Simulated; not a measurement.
# Ga4CaBaO8, a composed functional: a self-consistent calculation at fixed positions

Program: an electronic-structure code (development build), plane waves with its own PAW datasets. The cell is a slab in vacuum. It was generated, and needn't be a real material.

## Input

Lengths are in Å, energies in eV and positions fractional. Keys for the starting density, mixing and convergence are left out.

```yaml
crystal:
  lattice:
    - [5.215736, 0.0, 0.0]
    - [-2.607285, -6.246526, 0.0]
    - [0.0, 0.0, 22.37190833]
  atoms:
    - { symbol: Ga, position: [0.944076, 0.379751, 0.56796286] }
    - { symbol: Ga, position: [0.466265, 0.475618, 0.50720239] }
    - { symbol: Ga, position: [0.659085, 0.874165, 0.40695279] }
    - { symbol: Ga, position: [0.292444, 0.100576, 0.3825786] }
    - { symbol: Ca, position: [0.971391, 0.498004, 0.40180476] }
    - { symbol: Ba, position: [0.243846, 0.931655, 0.53346129] }
    - { symbol: O, position: [0.571873, 0.382295, 0.56837859] }
    - { symbol: O, position: [0.134983, 0.457985, 0.50095499] }
    - { symbol: O, position: [0.319825, 0.850475, 0.41002026] }
    - { symbol: O, position: [0.988453, 0.120789, 0.37994077] }
    - { symbol: O, position: [0.53176, 0.322154, 0.44477329] }
    - { symbol: O, position: [0.178829, 0.587297, 0.62005923] }
    - { symbol: O, position: [0.952297, 0.111357, 0.58506232] }
    - { symbol: O, position: [0.735439, 0.755421, 0.48460423] }
kpoints:
  mp_grid: { grid: [4, 3, 1], shift: [0.0, 0.0, 0.0] }
magnetization:
  spin_polarized: false
scf:
  occupations: { method: fermi_dirac }
  lower_state_search: "off"
hamiltonian:
  pseudopotentials: { kind: paw }
  xc: { exchange: r2scan, correlation: pbe }
efield:
  axis: 3
  dipole_correction: true
basis:
  ecutwfc: 500
```

## Result

- Free energy: -27493.5388 eV per cell, -1963.8242 eV per atom (its zero depends on the PAW datasets)
- Energy extrapolated to zero smearing: -27493.3519 eV per cell
- Valence electrons: 120
- k-points at the start of the run: 7
- Spin: not polarised

Electrons near each atom are the smooth valence density's integral over a sphere (radii in Å: Ga 1.40, Ca 1.40, Ba 1.40, O 0.95). The spheres may overlap, only waves up to 11 Å⁻¹ are summed, and the values aren't ionic charges.

| Atom | Electrons |
|---|---|
| Ga 1 | 13.25 |
| Ga 2 | 14.09 |
| Ga 3 | 12.73 |
| Ga 4 | 13.17 |
| Ca 5 | 8.36 |
| Ba 6 | 7.32 |
| O 7 | 5.78 |
| O 8 | 5.93 |
| O 9 | 5.84 |
| O 10 | 5.82 |
| O 11 | 5.71 |
| O 12 | 5.44 |
| O 13 | 5.54 |
| O 14 | 5.66 |

Long-wave Fourier components of the smooth valence density, as the integral over the cell of the density times exp(-iG·r), in electrons:

| h k l | d, Å | Re | Im |
|---|---|---|---|
| 0 0 1 | 22.372 | -104 | -13.5 |
| 0 0 2 | 11.186 | 64.3 | 18.9 |
| 0 0 3 | 7.457 | -17.6 | -12.9 |
| 0 1 0 | 6.247 | -8.92 | -10.3 |
| 0 1 1 | 6.016 | 13.6 | -6.93 |
| 0 1 -1 | 6.016 | 8.48 | 23.9 |
| 0 0 4 | 5.593 | -17.6 | -1.37 |
| 0 1 2 | 5.454 | -22.6 | 19.4 |
| 0 1 -2 | 5.454 | -9.37 | -27.2 |
| 1 0 0 | 4.813 | 1.91 | -7.69 |
| 1 -1 0 | 4.813 | 0.74 | 4.21 |
| 0 1 3 | 4.789 | 32.5 | -21.7 |
| 0 1 -3 | 4.789 | 8.72 | 19.2 |
| 1 0 1 | 4.706 | -0.96 | 11.7 |

This state isn't known to be the ground state.
